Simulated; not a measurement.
# Pb2Ti2O6, PBE: a self-consistent calculation at fixed positions

Program: an electronic-structure code (development build), plane waves with its own PAW datasets. The cell is strained, with displaced atoms. It was generated, and needn't be a real material.

## Input

Lengths are in Å, energies in eV and positions fractional. Keys for the starting density, mixing and convergence are left out.

```yaml
crystal:
  lattice:
    - [8.056896, 0.030622, -0.01461]
    - [0.015311, 4.02207, -0.043621]
    - [-0.007305, -0.043621, 4.022873]
  atoms:
    - { symbol: Pb, position: [0.025019, 0.019546, 0.969926] }
    - { symbol: Pb, position: [0.54125, 0.993011, 0.963474] }
    - { symbol: Ti, position: [0.256123, 0.573752, 0.501512] }
    - { symbol: Ti, position: [0.768402, 0.458391, 0.461238] }
    - { symbol: O, position: [0.976282, 0.579346, 0.47981] }
    - { symbol: O, position: [0.49295, 0.462955, 0.52089] }
    - { symbol: O, position: [0.260435, 0.024077, 0.485023] }
    - { symbol: O, position: [0.754688, 0.980821, 0.524856] }
    - { symbol: O, position: [0.222705, 0.508414, 0.964305] }
    - { symbol: O, position: [0.745382, 0.504367, 0.008533] }
kpoints:
  mp_grid: { grid: [3, 5, 5], shift: [0.0, 0.5, 0.0] }
magnetization:
  spin_polarized: false
scf:
  occupations: { method: methfessel_paxton, width: 0.2005 }
  lower_state_search: "off"
hamiltonian:
  pseudopotentials: { kind: paw }
  xc: pbe
basis:
  ecutwfc: 420
```

## Result

- Free energy: -32223.7410 eV per cell, -3222.3741 eV per atom (its zero depends on the PAW datasets)
- Energy extrapolated to zero smearing: -32223.7410 eV per cell
- Valence electrons: 88
- k-points at the start of the run: 38
- Spin: not polarised

Electrons near each atom are the smooth valence density's integral over a sphere (radii in Å: Pb 1.40, Ti 1.40, O 0.95). The spheres may overlap, only waves up to 11 Å⁻¹ are summed, and the values aren't ionic charges.

| Atom | Electrons |
|---|---|
| Pb 1 | 11.79 |
| Pb 2 | 11.79 |
| Ti 3 | 11.71 |
| Ti 4 | 12.12 |
| O 5 | 5.72 |
| O 6 | 5.62 |
| O 7 | 5.67 |
| O 8 | 5.67 |
| O 9 | 5.66 |
| O 10 | 5.69 |

Long-wave Fourier components of the smooth valence density, as the integral over the cell of the density times exp(-iG·r), in electrons:

| h k l | d, Å | Re | Im |
|---|---|---|---|
| 1 0 0 | 8.057 | 1.61 | 1.90 |
| 2 0 0 | 4.028 | -10.0 | -3.96 |
| 0 0 1 | 4.022 | -8.84 | 3.12 |
| 0 1 0 | 4.021 | -6.94 | 2.43 |
| 1 1 0 | 3.609 | 2.99 | 1.65 |
| 1 0 -1 | 3.604 | -1.49 | 2.32 |
| 1 0 1 | 3.594 | 2.65 | -0.74 |
| 1 -1 0 | 3.587 | -4.72 | -1.95 |
| 0 1 -1 | 2.875 | 17.5 | -6.47 |
| 2 1 0 | 2.857 | 17.1 | -7.79 |
| 2 0 -1 | 2.851 | 15.8 | -15.0 |
| 2 0 1 | 2.841 | 19.7 | -8.48 |
| 2 -1 0 | 2.835 | 17.6 | -5.49 |
| 0 1 1 | 2.813 | 16.8 | 1.37 |

This state isn't known to be the ground state.
